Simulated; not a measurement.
# Si8Hf4, r2SCAN: a self-consistent calculation at fixed positions

Program: an electronic-structure code (development build), plane waves with its own PAW datasets. The cell is a known structure type with other elements put in, at an estimated volume. It was generated, and needn't be a real material.

## Input

Lengths are in Å, energies in eV and positions fractional. Keys for the starting density, mixing and convergence are left out.

```yaml
crystal:
  lattice:
    - [0.0, 3.938072, 0.0]
    - [3.938072, 0.0, 0.0]
    - [1.969036, 1.969036, -12.38361]
  atoms:
    - { symbol: Si, position: [0.25, 0.25, 0.5] }
    - { symbol: Si, position: [0.0, 0.5, 0.0] }
    - { symbol: Si, position: [0.5, 0.0, 0.0] }
    - { symbol: Si, position: [0.75, 0.75, 0.5] }
    - { symbol: Si, position: [0.414, 0.414, 0.172] }
    - { symbol: Si, position: [0.164, 0.664, 0.672] }
    - { symbol: Si, position: [0.336, 0.836, 0.328] }
    - { symbol: Si, position: [0.586, 0.586, 0.828] }
    - { symbol: Hf, position: [0.074, 0.074, 0.852] }
    - { symbol: Hf, position: [0.824, 0.324, 0.352] }
    - { symbol: Hf, position: [0.676, 0.176, 0.648] }
    - { symbol: Hf, position: [0.926, 0.926, 0.148] }
kpoints:
  mp_grid: { grid: [5, 5, 2], shift: [0.5, 0.5, 0.5] }
magnetization:
  spin_polarized: false
scf:
  occupations: { method: fermi_dirac }
  lower_state_search: "off"
hamiltonian:
  pseudopotentials: { kind: paw }
  xc: r2scan
basis:
  ecutwfc: 500
```

## Result

- Free energy: -68047.5688 eV per cell, -5670.6307 eV per atom (its zero depends on the PAW datasets)
- Energy extrapolated to zero smearing: -68047.4873 eV per cell
- Valence electrons: 136
- k-points at the start of the run: 15
- Spin: not polarised

Electrons near each atom are the smooth valence density's integral over a sphere (radii in Å: Si 1.40, Hf 1.40). The spheres may overlap, only waves up to 11 Å⁻¹ are summed, and the values aren't ionic charges.

| Atom | Electrons |
|---|---|
| Si 1 | 3.54 |
| Si 2 | 3.54 |
| Si 3 | 3.54 |
| Si 4 | 3.54 |
| Si 5 | 3.44 |
| Si 6 | 3.44 |
| Si 7 | 3.44 |
| Si 8 | 3.44 |
| Hf 9 | 24.20 |
| Hf 10 | 24.20 |
| Hf 11 | 24.20 |
| Hf 12 | 24.20 |

Long-wave Fourier components of the smooth valence density, as the integral over the cell of the density times exp(-iG·r), in electrons:

| h k l | d, Å | Re | Im |
|---|---|---|---|
| 0 0 2 | 6.192 | -21.3 | 0.00 |
| 0 1 0 | 3.889 | 32.8 | -32.8 |
| 0 1 1 | 3.889 | 32.8 | 32.8 |
| 1 0 0 | 3.889 | 32.8 | 32.8 |
| 1 0 1 | 3.889 | 32.8 | -32.8 |
| 0 1 2 | 3.554 | 6.93 | -6.93 |
| 0 1 -1 | 3.554 | 6.93 | 6.93 |
| 1 0 2 | 3.554 | 6.93 | 6.93 |
| 1 0 -1 | 3.554 | 6.93 | -6.93 |
| 0 0 4 | 3.096 | -56.7 | 0.00 |
| 0 1 3 | 3.083 | -22.1 | -22.1 |
| 0 1 -2 | 3.083 | -22.1 | 22.1 |
| 1 0 3 | 3.083 | -22.1 | 22.1 |
| 1 0 -2 | 3.083 | -22.1 | -22.1 |

This state isn't known to be the ground state.
